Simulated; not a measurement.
# NH3, r2SCAN: a self-consistent calculation at fixed positions

Program: an electronic-structure code (development build), plane waves with its own PAW datasets. The system is an isolated atom, molecule or cluster in a periodic box.

## Input

Lengths are in Å, energies in eV and positions fractional. Keys for the starting density, mixing and convergence are left out.

```yaml
crystal:
  lattice:
    - [10.14162, 0.0, 0.0]
    - [0.0, 10.744295, 0.0]
    - [0.0, 0.0, 10.615357]
  atoms:
    - { symbol: "N", position: [0.477706868, 0.504364408, 0.525609055] }
    - { symbol: H, position: [0.522072786, 0.429828176, 0.564950966] }
    - { symbol: H, position: [0.455371113, 0.480359731, 0.435049034] }
    - { symbol: H, position: [0.544628887, 0.570171824, 0.522907829] }
kpoints:
  mp_grid: { grid: [1, 1, 1], shift: [0.0, 0.0, 0.0] }
magnetization:
  spin_polarized: false
scf:
  occupations: { method: gaussian, width: 0.0336 }
  lower_state_search: "off"
hamiltonian:
  pseudopotentials: { kind: paw }
  xc: r2scan
basis:
  ecutwfc: 500
```

## Result

- Free energy: -433.6286 eV per cell, -108.4072 eV per atom (its zero depends on the PAW datasets)
- Energy extrapolated to zero smearing: -433.6286 eV per cell
- Valence electrons: 8
- k-points at the start of the run: 1
- Spin: not polarised

Electrons near each atom are the smooth valence density's integral over a sphere (radii in Å: N 1.02, H 0.66). The spheres may overlap, only waves up to 11 Å⁻¹ are summed, and the values aren't ionic charges.

| Atom | Electrons |
|---|---|
| N 1 | 5.50 |
| H 2 | 0.98 |
| H 3 | 0.96 |
| H 4 | 1.04 |

Long-wave Fourier components of the smooth valence density, as its integral over the cell times exp(-iG·r), in electrons:

| h k l | d, Å | Re | Im |
|---|---|---|---|
| 0 1 0 | 10.744 | -7.58 | 0.06 |
| 0 0 1 | 10.615 | -7.51 | 1.00 |
| 1 0 0 | 10.142 | -7.54 | -0.68 |
| 0 1 1 | 7.551 | 7.12 | -1.01 |
| 0 1 -1 | 7.551 | 7.11 | 0.84 |
| 1 1 0 | 7.375 | 7.12 | 0.63 |
| 1 -1 0 | 7.375 | 7.17 | 0.73 |
| 1 0 1 | 7.333 | 7.11 | -0.31 |
| 1 0 -1 | 7.333 | 7.06 | 1.58 |
| 1 1 1 | 6.057 | -6.73 | 0.34 |
| 1 1 -1 | 6.057 | -6.66 | -1.46 |
| 1 -1 1 | 6.057 | -6.75 | 0.16 |
| 1 -1 -1 | 6.057 | -6.72 | -1.56 |
| 0 2 0 | 5.372 | 6.46 | -0.11 |

This state isn't known to be the ground state.
